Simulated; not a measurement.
# Co2Si2O6, PBE +U: a self-consistent calculation at fixed positions

Program: an electronic-structure code (development build), plane waves with its own PAW datasets. The cell is a known structure type with other elements put in, at an estimated volume. It was generated, and needn't be a real material.

## Input

Lengths are in Å, energies in eV and positions fractional. Keys for the starting density, mixing and convergence are left out.

```yaml
crystal:
  lattice:
    - [5.009013, 0.0, 0.0]
    - [-2.504507, 1.445978, 5.474809]
    - [2.504507, -4.337933, 0.0]
  atoms:
    - { symbol: Co, position: [0.0, 0.0, 0.0], spin: 3.0 }
    - { symbol: Co, position: [0.5, 0.5, 0.5], spin: -3.0 }
    - { symbol: Si, position: [0.25, 0.75, 0.25] }
    - { symbol: Si, position: [0.75, 0.25, 0.75] }
    - { symbol: O, position: [0.5192, 0.75, 0.25] }
    - { symbol: O, position: [0.25, 0.75, 0.9808] }
    - { symbol: O, position: [0.9808, 0.75, 0.5192] }
    - { symbol: O, position: [0.4808, 0.25, 0.75] }
    - { symbol: O, position: [0.75, 0.25, 0.0192] }
    - { symbol: O, position: [0.0192, 0.25, 0.4808] }
kpoints:
  mp_grid: { grid: [4, 4, 4], shift: [0.0, 0.5, 0.0] }
magnetization:
  spin_polarized: true
scf:
  occupations: { method: cold, width: 0.0571 }
hamiltonian:
  pseudopotentials: { kind: paw }
  xc: pbe
  hubbard:
    sites: [{ species: Co, l: d, u_eff: 5.13 }]
    projectors: all-electron-ortho-atomic
basis:
  ecutwfc: 420
```

## Result

- Free energy: -14915.4172 eV per cell, -1491.5417 eV per atom (its zero depends on the PAW datasets)
- Energy extrapolated to zero smearing: -14915.4172 eV per cell
- Valence electrons: 78
- k-points at the start of the run: 32 (the crystal's symmetry wasn't imposed)
- Spin: collinear
- Total spin moment of the cell: about 0.0 μB

Electrons near each atom are the smooth valence density's integral over a sphere (radii in Å: Co 1.39, Si 1.40, O 0.95). The spheres may overlap, only waves up to 11 Å⁻¹ are summed, and the values aren't ionic charges. The spin moments are the program's own, from other spheres that don't overlap.

| Atom | Electrons | Spin moment, μB |
|---|---|---|
| Co 1 | 15.65 | 2.74 |
| Co 2 | 15.65 | -2.74 |
| Si 3 | 10.93 | 0.00 |
| Si 4 | 10.93 | 0.00 |
| O 5 | 6.04 | 0.00 |
| O 6 | 6.04 | 0.00 |
| O 7 | 6.04 | 0.00 |
| O 8 | 6.04 | 0.00 |
| O 9 | 6.04 | 0.00 |
| O 10 | 6.04 | 0.00 |

Long-wave Fourier components of the smooth valence density, as the integral over the cell of the density times exp(-iG·r), in electrons:

| h k l | d, Å | Re | Im |
|---|---|---|---|
| 0 1 -1 | 3.836 | 16.2 | 0.00 |
| 1 0 1 | 3.836 | 16.2 | 0.00 |
| 1 -1 0 | 3.836 | 16.2 | 0.00 |
| 1 -2 1 | 2.982 | 33.6 | 0.00 |
| 0 1 1 | 2.982 | 33.6 | 0.00 |
| 1 1 0 | 2.982 | 33.6 | 0.00 |
| 0 2 0 | 2.737 | -4.15 | 0.00 |
| 1 -1 2 | 2.505 | 13.6 | 0.00 |
| 1 0 -1 | 2.505 | 13.6 | 0.00 |
| 2 -1 1 | 2.505 | 13.6 | 0.00 |
| 1 -2 2 | 2.277 | -16.1 | 0.00 |
| 1 0 2 | 2.277 | 16.1 | 0.00 |
| 1 1 -1 | 2.277 | 16.1 | 0.00 |
| 2 -2 1 | 2.277 | 16.1 | 0.00 |

This state isn't known to be the ground state.
